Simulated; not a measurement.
# Cl2Hg2, PBE: a self-consistent calculation at fixed positions

Program: an electronic-structure code (development build), plane waves with its own PAW datasets. The cell is a crystal's, with a point defect. It was generated, and needn't be a real material.

## Input

Lengths are in Å, energies in eV and positions fractional. Keys for the starting density, mixing and convergence are left out.

```yaml
crystal:
  lattice:
    - [-0.001594, 4.361035, 0.004692]
    - [4.358484, -0.001594, -0.010324]
    - [2.191049, 2.173993, -5.334581]
  atoms:
    - { symbol: Cl, position: [0.09238, 0.101428, 0.757331] }
    - { symbol: Hg, position: [0.890784, 0.885258, 0.215924] }
    - { symbol: Cl, position: [0.340601, 0.332736, 0.29084] }
    - { symbol: Hg, position: [0.641568, 0.628237, 0.692961] }
kpoints:
  mp_grid: { grid: [5, 5, 4], shift: [0.0, 0.0, 0.5] }
magnetization:
  spin_polarized: false
scf:
  occupations: { method: fermi_dirac, width: 0.0582 }
  lower_state_search: "off"
hamiltonian:
  pseudopotentials: { kind: paw }
  xc: pbe
basis:
  ecutwfc: 420
```

## Result

- Free energy: -29786.8022 eV per cell, -7446.7005 eV per atom (its zero depends on the PAW datasets)
- Energy extrapolated to zero smearing: -29786.8022 eV per cell
- Valence electrons: 54
- k-points at the start of the run: 50
- Spin: not polarised

Electrons near each atom are the smooth valence density's integral over a sphere (radii in Å: Cl 1.28, Hg 1.40). The spheres may overlap, only waves up to 11 Å⁻¹ are summed, and the values aren't ionic charges.

| Atom | Electrons |
|---|---|
| Cl 1 | 6.20 |
| Hg 2 | 18.54 |
| Cl 3 | 6.16 |
| Hg 4 | 18.51 |

Long-wave Fourier components of the smooth valence density, as the integral over the cell of the density times exp(-iG·r), in electrons:

| h k l | d, Å | Re | Im |
|---|---|---|---|
| 0 0 1 | 5.332 | -3.60 | -0.57 |
| 0 1 1 | 4.041 | 5.21 | -15.6 |
| 1 0 0 | 4.040 | 3.55 | 14.8 |
| 1 0 1 | 4.034 | 3.73 | -15.1 |
| 0 1 0 | 4.028 | 2.30 | 14.0 |
| 1 -1 0 | 3.084 | 32.7 | -1.48 |
| 1 1 1 | 3.082 | 32.1 | 5.51 |
| 0 1 2 | 2.761 | 7.18 | -7.83 |
| 1 0 -1 | 2.758 | 7.14 | 10.3 |
| 1 0 2 | 2.752 | 6.63 | -8.86 |
| 0 1 -1 | 2.748 | 6.31 | 11.2 |
| 1 -1 -1 | 2.675 | -2.37 | 0.73 |
| 1 1 2 | 2.670 | -4.18 | -1.65 |
| 1 1 0 | 2.666 | 0.05 | -0.18 |

This state isn't known to be the ground state.
